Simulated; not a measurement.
# Ho2Sn6, PBE: a self-consistent calculation at fixed positions

Program: an electronic-structure code (development build), plane waves with its own PAW datasets. The cell matches entry 4343632 of the Crystallography Open Database, at 1.035 times its volume per atom.

## Input

Lengths are in Å, energies in eV and positions fractional. Keys for the starting density, mixing and convergence are left out.

```yaml
crystal:
  lattice:
    - [4.70618452, 0.0, 4.70618452]
    - [0.0, 4.70618452, 0.0]
    - [4.70618452, 0.0, -4.70618452]
  atoms:
    - { symbol: Ho, position: [0.0, 0.0, 0.0], spin: 4.0 }
    - { symbol: Ho, position: [0.5, 0.0, 0.5], spin: 4.0 }
    - { symbol: Sn, position: [0.25, 0.5, 0.75] }
    - { symbol: Sn, position: [0.75, 0.5, 0.25] }
    - { symbol: Sn, position: [0.0, 0.0, 0.5] }
    - { symbol: Sn, position: [0.5, 0.0, 0.0] }
    - { symbol: Sn, position: [0.25, 0.5, 0.25] }
    - { symbol: Sn, position: [0.75, 0.5, 0.75] }
kpoints:
  mp_grid: { grid: [3, 4, 3], shift: [0.0, 0.5, 0.0] }
magnetization:
  spin_polarized: true
scf:
  occupations: { method: fermi_dirac }
hamiltonian:
  pseudopotentials: { kind: paw }
  xc: pbe
basis:
  ecutwfc: 420
```

## Result

- Free energy: -58787.8313 eV per cell, -7348.4789 eV per atom (its zero depends on the PAW datasets)
- Energy extrapolated to zero smearing: -58787.6855 eV per cell
- Valence electrons: 126
- k-points at the start of the run: 18 (the crystal's symmetry wasn't imposed)
- Spin: collinear
- Total spin moment of the cell: about 6.9 μB

Electrons near each atom are the smooth valence density's integral over a sphere (radii in Å: Ho 1.40, Sn 1.40). The spheres may overlap, only waves up to 11 Å⁻¹ are summed, and the values aren't ionic charges. The spin moments are the program's own, from other spheres that don't overlap.

| Atom | Electrons | Spin moment, μB |
|---|---|---|
| Ho 1 | 18.88 | 3.46 |
| Ho 2 | 18.88 | 3.46 |
| Sn 3 | 12.22 | 0.00 |
| Sn 4 | 12.22 | 0.00 |
| Sn 5 | 12.21 | -0.01 |
| Sn 6 | 12.21 | -0.01 |
| Sn 7 | 12.22 | 0.00 |
| Sn 8 | 12.22 | 0.00 |

Long-wave Fourier components of the smooth valence density, as its integral over the cell times exp(-iG·r), in electrons:

| h k l | d, Å | Re | Im |
|---|---|---|---|
| 0 1 0 | 4.706 | 12.3 | 0.00 |
| 1 0 1 | 4.706 | 12.3 | 0.00 |
| 1 0 -1 | 4.706 | 12.3 | 0.00 |
| 0 0 2 | 3.328 | 11.0 | 0.00 |
| 1 1 1 | 3.328 | 11.0 | 0.00 |
| 1 1 -1 | 3.328 | 11.0 | 0.00 |
| 1 -1 1 | 3.328 | 11.0 | 0.00 |
| 1 -1 -1 | 3.328 | 11.0 | 0.00 |
| 2 0 0 | 3.328 | 11.0 | 0.00 |
| 0 1 2 | 2.717 | 69.6 | 0.00 |
| 0 1 -2 | 2.717 | 69.6 | 0.00 |
| 2 1 0 | 2.717 | 69.6 | 0.00 |
| 2 -1 0 | 2.717 | 69.6 | 0.00 |
| 0 2 0 | 2.353 | 60.5 | 0.00 |

This state isn't known to be the ground state. An open f shell has many self-consistent states, and a run often ends in a higher one.
